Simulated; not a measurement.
# Pt2Nb6, HSE06: a self-consistent calculation at fixed positions

Program: an electronic-structure code (development build), plane waves with its own PAW datasets. The cell matches entry 1538194 of the Crystallography Open Database, at 1.037 times its volume per atom.

## Input

Lengths are in Å, energies in eV and positions fractional. Keys for the starting density, mixing and convergence are left out.

```yaml
crystal:
  lattice:
    - [5.17223528, 0.0, 0.0]
    - [0.0, 5.17223528, 0.0]
    - [0.0, 0.0, 5.17223528]
  atoms:
    - { symbol: Pt, position: [0.0, 0.0, 0.0] }
    - { symbol: Pt, position: [0.5, 0.5, 0.5] }
    - { symbol: Nb, position: [0.25, 0.0, 0.5] }
    - { symbol: Nb, position: [0.5, 0.75, 0.0] }
    - { symbol: Nb, position: [0.75, 0.0, 0.5] }
    - { symbol: Nb, position: [0.5, 0.25, 0.0] }
    - { symbol: Nb, position: [0.0, 0.5, 0.75] }
    - { symbol: Nb, position: [0.0, 0.5, 0.25] }
kpoints:
  mp_grid: { grid: [2, 2, 2], shift: [0, 0, 0] }
magnetization:
  spin_polarized: false
scf:
  occupations: { method: fermi_dirac }
hamiltonian:
  pseudopotentials: { kind: paw }
  xc: hse06
basis:
  ecutwfc: 420
```

## Result

The hybrid ran on the mesh above. Its free energy and density were then corrected to a 4×4×4 mesh, by adding the change that a PBE run showed between the two meshes.

- Free energy: -52379.6510 eV per cell, -6547.4564 eV per atom (its zero depends on the PAW datasets)
- Valence electrons: 114
- k-points at the start of the run: 4
- Spin: not polarised

Electrons near each atom are the smooth valence density's integral over a sphere (radii in Å: Pt 1.40, Nb 1.40). The spheres may overlap, only waves up to 11 Å⁻¹ are summed, and the values aren't ionic charges.

| Atom | Electrons |
|---|---|
| Pt 1 | 17.19 |
| Pt 2 | 17.19 |
| Nb 3 | 11.44 |
| Nb 4 | 11.44 |
| Nb 5 | 11.44 |
| Nb 6 | 11.44 |
| Nb 7 | 11.44 |
| Nb 8 | 11.44 |

Long-wave Fourier components of the smooth valence density, as its integral over the cell times exp(-iG·r), in electrons:

| h k l | d, Å | Re | Im |
|---|---|---|---|
| 0 1 1 | 3.657 | 8.96 | 0.00 |
| 0 1 -1 | 3.657 | 8.96 | 0.00 |
| 1 0 1 | 3.657 | 8.96 | 0.00 |
| 1 0 -1 | 3.657 | 8.96 | 0.00 |
| 1 1 0 | 3.657 | 8.96 | 0.00 |
| 1 -1 0 | 3.657 | 8.96 | 0.00 |
| 0 0 2 | 2.586 | 30.0 | 0.00 |
| 0 2 0 | 2.586 | 30.0 | 0.00 |
| 2 0 0 | 2.586 | 30.0 | 0.00 |
| 0 1 2 | 2.313 | 18.8 | 0.00 |
| 0 1 -2 | 2.313 | 18.8 | 0.00 |
| 0 2 1 | 2.313 | -18.8 | 0.00 |
| 0 2 -1 | 2.313 | -18.8 | 0.00 |
| 1 0 2 | 2.313 | -18.8 | 0.00 |

This state isn't known to be the ground state.
